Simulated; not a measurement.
# Sc2Si4PdH3Eu, a composed functional: a self-consistent calculation at fixed positions

Program: an electronic-structure code (development build), plane waves with its own PAW datasets. The cell is a stack of two films. It was generated, and needn't be a real material.

## Input

Lengths are in Å, energies in eV and positions fractional. Keys for the starting density, mixing and convergence are left out.

```yaml
crystal:
  lattice:
    - [3.816607, -0.011676, 0.042331]
    - [0.011356, -3.635643, -0.001398]
    - [0.115307, 0.003914, 10.633591]
  atoms:
    - { symbol: Sc, position: [0.954895, 0.316332, 0.140781] }
    - { symbol: Sc, position: [0.952097, 0.767385, 0.450191] }
    - { symbol: Si, position: [0.428302, 0.791233, 0.247865] }
    - { symbol: Si, position: [0.414284, 0.289556, 0.559475] }
    - { symbol: Si, position: [0.476609, 0.809811, 0.065719] }
    - { symbol: Si, position: [0.486751, 0.263534, 0.353021] }
    - { symbol: Pd, position: [0.734146, 0.37842, 0.906303], spin: 1.0 }
    - { symbol: H, position: [0.268354, 0.450449, 0.899022] }
    - { symbol: H, position: [0.755969, 0.475537, 0.723915] }
    - { symbol: H, position: [0.761124, 0.92132, 0.893655] }
    - { symbol: Eu, position: [0.272651, 0.917903, 0.725862], spin: -7.0 }
kpoints:
  mp_grid: { grid: [5, 5, 2], shift: [0.0, 0.5, 0.5] }
magnetization:
  spin_polarized: true
scf:
  occupations: { method: fermi_dirac }
hamiltonian:
  pseudopotentials: { kind: paw }
  xc: { exchange: b88, correlation: lyp }
basis:
  ecutwfc: 420
```

## Result

- Free energy: -22661.8697 eV per cell, -2060.1700 eV per atom (its zero depends on the PAW datasets)
- Energy extrapolated to zero smearing: -22661.7855 eV per cell
- Valence electrons: 76
- k-points at the start of the run: 25
- Spin: collinear
- Total spin moment of the cell: about -6.8 μB

Electrons near each atom are the smooth valence density's integral over a sphere (radii in Å: Sc 1.40, Si 1.40, Pd 1.40, H 0.66, Eu 1.40). The spheres may overlap, only waves up to 11 Å⁻¹ are summed, and the values aren't ionic charges. The spin moments are the program's own, from other spheres that don't overlap.

| Atom | Electrons | Spin moment, μB |
|---|---|---|
| Sc 1 | 9.79 | 0.01 |
| Sc 2 | 9.71 | -0.01 |
| Si 3 | 4.40 | 0.00 |
| Si 4 | 3.91 | 0.00 |
| Si 5 | 3.91 | 0.00 |
| Si 6 | 4.16 | 0.00 |
| Pd 7 | 17.60 | -0.01 |
| H 8 | 0.65 | 0.00 |
| H 9 | 0.63 | 0.01 |
| H 10 | 0.69 | 0.00 |
| Eu 11 | 15.10 | -6.34 |

Long-wave Fourier components of the smooth valence density, as its integral over the cell times exp(-iG·r), in electrons:

| h k l | d, Å | Re | Im |
|---|---|---|---|
| 0 0 1 | 10.632 | 7.83 | 9.71 |
| 0 0 2 | 5.316 | -1.65 | 6.65 |
| 1 0 0 | 3.816 | 4.42 | 4.85 |
| 0 1 0 | 3.636 | -2.24 | -3.22 |
| 1 0 1 | 3.617 | 2.42 | 5.61 |
| 1 0 -1 | 3.567 | -6.73 | 19.2 |
| 0 0 3 | 3.544 | -7.33 | -4.67 |
| 0 1 -1 | 3.441 | -9.02 | -19.8 |
| 0 1 1 | 3.439 | -12.4 | -10.4 |
| 1 0 2 | 3.133 | -9.13 | 11.9 |
| 1 0 -2 | 3.068 | 18.1 | 16.9 |
| 0 1 -2 | 3.002 | -10.3 | 5.21 |
| 0 1 2 | 3.000 | -9.21 | -9.71 |
| 0 0 4 | 2.658 | -4.46 | 19.0 |

This state isn't known to be the ground state.
